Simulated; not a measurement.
# O4Bi2IEr, a composed functional: a self-consistent calculation at fixed positions

Program: an electronic-structure code (development build), plane waves with its own PAW datasets. The cell is strained, with displaced atoms. It was generated, and needn't be a real material.

## Input

Lengths are in Å, energies in eV and positions fractional. Keys for the starting density, mixing and convergence are left out.

```yaml
crystal:
  lattice:
    - [3.960789, 0.002052, -0.007232]
    - [0.002052, 3.938583, 0.02414]
    - [-0.017763, 0.059294, 9.651657]
  atoms:
    - { symbol: O, position: [0.018761, 0.507686, 0.136402] }
    - { symbol: O, position: [0.504663, 0.982215, 0.137167] }
    - { symbol: O, position: [0.995227, 0.513539, 0.846279] }
    - { symbol: O, position: [0.505187, 0.004376, 0.861757] }
    - { symbol: Bi, position: [0.530466, 0.49717, 0.25076] }
    - { symbol: Bi, position: [0.48605, 0.487098, 0.724759] }
    - { symbol: I, position: [0.017532, 0.993541, 0.503501] }
    - { symbol: Er, position: [0.974118, 0.009682, 0.001917] }
kpoints:
  mp_grid: { grid: [5, 5, 2], shift: [0.5, 0.0, 0.0] }
magnetization:
  spin_polarized: false
scf:
  occupations: { method: fermi_dirac }
  lower_state_search: standard
hamiltonian:
  pseudopotentials: { kind: paw }
  xc: { exchange: r2scan, correlation: pbe }
basis:
  ecutwfc: 500
```

## Result

- Free energy: -46720.1802 eV per cell, -5840.0225 eV per atom (its zero depends on the PAW datasets)
- Energy extrapolated to zero smearing: -46719.9940 eV per cell
- Valence electrons: 93
- k-points at the start of the run: 26
- Spin: not polarised

Electrons near each atom are the smooth valence density's integral over a sphere (radii in Å: O 0.95, Bi 1.40, I 1.40, Er 1.40). The spheres may overlap, only waves up to 11 Å⁻¹ are summed, and the values aren't ionic charges.

| Atom | Electrons |
|---|---|
| O 1 | 5.72 |
| O 2 | 5.73 |
| O 3 | 5.66 |
| O 4 | 5.66 |
| Bi 5 | 12.64 |
| Bi 6 | 12.56 |
| I 7 | 15.15 |
| Er 8 | 19.87 |

Long-wave Fourier components of the smooth valence density, as its integral over the cell times exp(-iG·r), in electrons:

| h k l | d, Å | Re | Im |
|---|---|---|---|
| 0 0 1 | 9.651 | 17.4 | 0.40 |
| 0 0 2 | 4.825 | 5.53 | -4.64 |
| 1 0 0 | 3.961 | 9.33 | 2.23 |
| 0 1 0 | 3.938 | 9.40 | -0.36 |
| 1 0 -1 | 3.669 | 3.45 | 3.53 |
| 0 1 1 | 3.662 | 7.26 | -0.73 |
| 1 0 1 | 3.659 | 7.53 | 4.32 |
| 0 1 -1 | 3.631 | 5.47 | -0.57 |
| 0 0 3 | 3.217 | -8.34 | -0.36 |
| 0 1 2 | 3.070 | 41.7 | 1.93 |
| 1 0 -2 | 3.067 | 40.2 | -1.03 |
| 1 0 2 | 3.056 | 38.3 | 1.72 |
| 0 1 -2 | 3.033 | 40.6 | -1.80 |
| 1 1 0 | 2.794 | 20.2 | 1.58 |

This state isn't known to be the ground state.
